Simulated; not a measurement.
# Se4Cm2, HSE06: a self-consistent calculation at fixed positions

Program: an electronic-structure code (development build), plane waves with its own PAW datasets. The cell matches entry 9008340 of the Crystallography Open Database, at 0.965 times its volume per atom.

## Input

Lengths are in Å, energies in eV and positions fractional. Keys for the starting density, mixing and convergence are left out.

```yaml
crystal:
  lattice:
    - [4.04826247, 0.0, 0.0]
    - [0.0, 4.04826247, 0.0]
    - [0.0, 0.0, 8.27146207]
  atoms:
    - { symbol: Se, position: [0.0, 0.0, 0.0], spin: 0.0 }
    - { symbol: Se, position: [0.5, 0.5, 0.0], spin: 0.0 }
    - { symbol: Se, position: [0.5, 0.0, 0.63], spin: 0.0 }
    - { symbol: Se, position: [0.0, 0.5, 0.37], spin: 0.0 }
    - { symbol: Cm, position: [0.5, 0.0, 0.27], spin: 7.0 }
    - { symbol: Cm, position: [0.0, 0.5, 0.73], spin: 7.0 }
kpoints:
  mp_grid: { grid: [3, 3, 1], shift: [0, 0, 0] }
magnetization:
  spin_polarized: true
scf:
  occupations: { method: fermi_dirac, width: 0.059 }
hamiltonian:
  pseudopotentials: { kind: paw }
  xc: hse06
basis:
  ecutwfc: 420
```

## Result

The hybrid ran on the mesh above. Its free energy and density were then corrected to a 5×5×2 mesh, by adding the change that a PBE run showed between the two meshes.

- Free energy: -54276.0174 eV per cell, -9046.0029 eV per atom (its zero depends on the PAW datasets)
- Valence electrons: 100
- Spin: collinear
- Total spin moment of the cell: about 13.8 μB

Electrons near each atom are the smooth valence density's integral over a sphere (radii in Å: Se 1.40, Cm 1.40). The spheres may overlap, only waves up to 11 Å⁻¹ are summed, and the values aren't ionic charges. The spin moments are the program's own, from other spheres that don't overlap.

| Atom | Electrons | Spin moment, μB |
|---|---|---|
| Se 1 | 15.01 | -0.10 |
| Se 2 | 15.01 | -0.10 |
| Se 3 | 15.19 | -0.04 |
| Se 4 | 15.19 | -0.04 |
| Cm 5 | 15.27 | 6.82 |
| Cm 6 | 15.27 | 6.82 |

Long-wave Fourier components of the smooth valence density, as its integral over the cell times exp(-iG·r), in electrons:

| h k l | d, Å | Re | Im |
|---|---|---|---|
| 0 0 1 | 8.271 | 5.36 | 0.00 |
| 0 0 2 | 4.136 | 0.03 | 0.00 |
| 0 1 1 | 3.636 | 0.00 | -4.59 |
| 0 1 -1 | 3.636 | 0.00 | 4.59 |
| 1 0 1 | 3.636 | 0.00 | 4.59 |
| 1 0 -1 | 3.636 | 0.00 | -4.59 |
| 0 1 2 | 2.893 | 0.00 | -16.8 |
| 0 1 -2 | 2.893 | 0.00 | 16.8 |
| 1 0 2 | 2.893 | 0.00 | 16.8 |
| 1 0 -2 | 2.893 | 0.00 | -16.8 |
| 1 1 0 | 2.863 | -18.3 | 0.00 |
| 1 -1 0 | 2.863 | -18.3 | 0.00 |
| 0 0 3 | 2.757 | 42.6 | 0.00 |
| 1 1 1 | 2.705 | 36.3 | 0.00 |

This state isn't known to be the ground state. An open f shell has many self-consistent states, and a run often ends in a higher one.
